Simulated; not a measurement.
# In, r2SCAN: a self-consistent calculation at fixed positions

Program: an electronic-structure code (development build), plane waves with its own PAW datasets. The cell is a known structure type with other elements put in, then strained and with its atoms displaced. It was generated, and needn't be a real material.

## Input

Lengths are in Å, energies in eV and positions fractional. Keys for the starting density, mixing and convergence are left out.

```yaml
crystal:
  lattice:
    - [-0.005408, 2.452692, 2.535198]
    - [2.509351, 0.028751, 2.501038]
    - [2.531575, 2.440756, 0.006528]
  atoms:
    - { symbol: In, position: [0.991825, 0.94941, 0.988992] }
kpoints:
  mp_grid: { grid: [6, 6, 6], shift: [0.0, 0.0, 0.0] }
magnetization:
  spin_polarized: false
scf:
  occupations: { method: tetrahedron }
  lower_state_search: "off"
hamiltonian:
  pseudopotentials: { kind: paw }
  xc: r2scan
basis:
  ecutwfc: 500
```

## Result

- Free energy: -5611.7774 eV per cell, -5611.7774 eV per atom (its zero depends on the PAW datasets)
- Valence electrons: 13
- k-points at the start of the run: 112
- Spin: not polarised

Electrons near each atom are the smooth valence density's integral over a sphere (radii in Å: In 1.40). The spheres may overlap, only waves up to 11 Å⁻¹ are summed, and the values aren't ionic charges.

| Atom | Electrons |
|---|---|
| In 1 | 11.28 |

Long-wave Fourier components of the smooth valence density, as its integral over the cell times exp(-iG·r), in electrons:

| h k l | d, Å | Re | Im |
|---|---|---|---|
| 1 0 0 | 2.894 | 7.28 | 0.37 |
| 1 1 1 | 2.886 | 6.58 | 3.09 |
| 0 0 1 | 2.875 | 7.22 | 0.50 |
| 0 1 0 | 2.841 | 6.80 | 2.24 |
| 0 1 1 | 2.523 | 5.87 | 2.39 |
| 1 1 0 | 2.514 | 5.89 | 2.28 |
| 1 0 1 | 2.432 | 6.03 | 0.73 |
| 1 0 -1 | 1.791 | 4.03 | -0.07 |
| 1 2 1 | 1.771 | 2.88 | 2.72 |
| 2 1 1 | 1.763 | 3.47 | 1.85 |
| 1 1 2 | 1.757 | 3.41 | 1.90 |
| 1 -1 0 | 1.745 | 3.72 | -1.02 |
| 0 1 -1 | 1.734 | 3.70 | 0.94 |
| 2 1 0 | 1.523 | 2.69 | 1.20 |

This state isn't known to be the ground state.
